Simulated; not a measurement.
# Cu2Sc2O4, PBE +U: a self-consistent calculation at fixed positions

Program: an electronic-structure code (development build), plane waves with its own PAW datasets. The cell is strained, with displaced atoms. It was generated, and needn't be a real material.

## Input

Lengths are in Å, energies in eV and positions fractional. Keys for the starting density, mixing and convergence are left out.

```yaml
crystal:
  lattice:
    - [1.786844, 2.667318, 0.041771]
    - [-1.681278, 2.60637, -0.018118]
    - [0.212242, 0.048395, 11.398763]
  atoms:
    - { symbol: Cu, position: [0.33161, 0.343176, 0.256385], spin: 1, spin_axis: [0.01862, 0.00424, 0.99982] }
    - { symbol: Cu, position: [0.654469, 0.625431, 0.752055], spin: 1, spin_axis: [0.01862, 0.00424, 0.99982] }
    - { symbol: Sc, position: [0.013078, 0.99053, 0.999627] }
    - { symbol: Sc, position: [0.966414, 0.00189, 0.496912] }
    - { symbol: O, position: [0.329419, 0.337272, 0.092591] }
    - { symbol: O, position: [0.643699, 0.74225, 0.586392] }
    - { symbol: O, position: [0.406496, 0.30381, 0.420523] }
    - { symbol: O, position: [0.716887, 0.631408, 0.916751] }
kpoints:
  mp_grid: { grid: [6, 6, 2], shift: [0.5, 0.5, 0.5] }
magnetization:
  noncollinear: true
  spin_orbit: false
scf:
  occupations: { method: fermi_dirac }
hamiltonian:
  pseudopotentials: { kind: paw }
  xc: pbe
  hubbard:
    projectors: all-electron-ortho-atomic
    sites: [{ species: Cu, l: d, u_eff: 2.34 }]
total_charge: -1
basis:
  ecutwfc: 420
```

## Result

- Free energy: -19787.4555 eV per cell, -2473.4319 eV per atom (its zero depends on the PAW datasets)
- Energy extrapolated to zero smearing: -19787.3908 eV per cell
- Valence electrons: 85
- k-points at the start of the run: 72
- Spin: spinor wavefunctions, with every site's spin moment under 0.01 μB

Electrons near each atom are the smooth valence density's integral over a sphere (radii in Å: Cu 1.40, Sc 1.40, O 0.95). The spheres may overlap, only waves up to 11 Å⁻¹ are summed, and the values aren't ionic charges.

| Atom | Electrons |
|---|---|
| Cu 1 | 18.91 |
| Cu 2 | 18.80 |
| Sc 3 | 10.18 |
| Sc 4 | 10.56 |
| O 5 | 5.77 |
| O 6 | 5.80 |
| O 7 | 5.82 |
| O 8 | 5.80 |

Eigenvalues of the Hubbard occupation matrices (spin and orbital together):

- Cu 1 3d: 0.89 0.89 0.99 0.99 0.99 0.99 1.00 1.00 1.00 1.00
- Cu 2 3d: 0.90 0.90 0.99 0.99 0.99 0.99 0.99 0.99 1.00 1.00

Long-wave Fourier components of the smooth valence density, as its integral over the cell times exp(-iG·r), in electrons:

| h k l | d, Å | Re | Im |
|---|---|---|---|
| 0 0 1 | 11.393 | -0.70 | -0.23 |
| 0 0 2 | 5.697 | -6.11 | 1.68 |
| 0 0 3 | 3.798 | 0.35 | -0.43 |
| 1 0 0 | 2.946 | -12.5 | 1.63 |
| 1 0 1 | 2.877 | -28.1 | -1.57 |
| 0 0 4 | 2.848 | 31.3 | -1.54 |
| 0 1 0 | 2.847 | -12.6 | -1.74 |
| 1 0 -1 | 2.829 | 34.4 | -1.31 |
| 0 1 -1 | 2.778 | 26.5 | 2.48 |
| 0 1 1 | 2.746 | -32.0 | -1.32 |
| 1 0 2 | 2.655 | 19.9 | 2.15 |
| 1 1 0 | 2.635 | -6.19 | 1.23 |
| 1 0 -2 | 2.581 | 22.3 | 2.21 |
| 0 1 -2 | 2.572 | 23.2 | 3.83 |

This state isn't known to be the ground state.
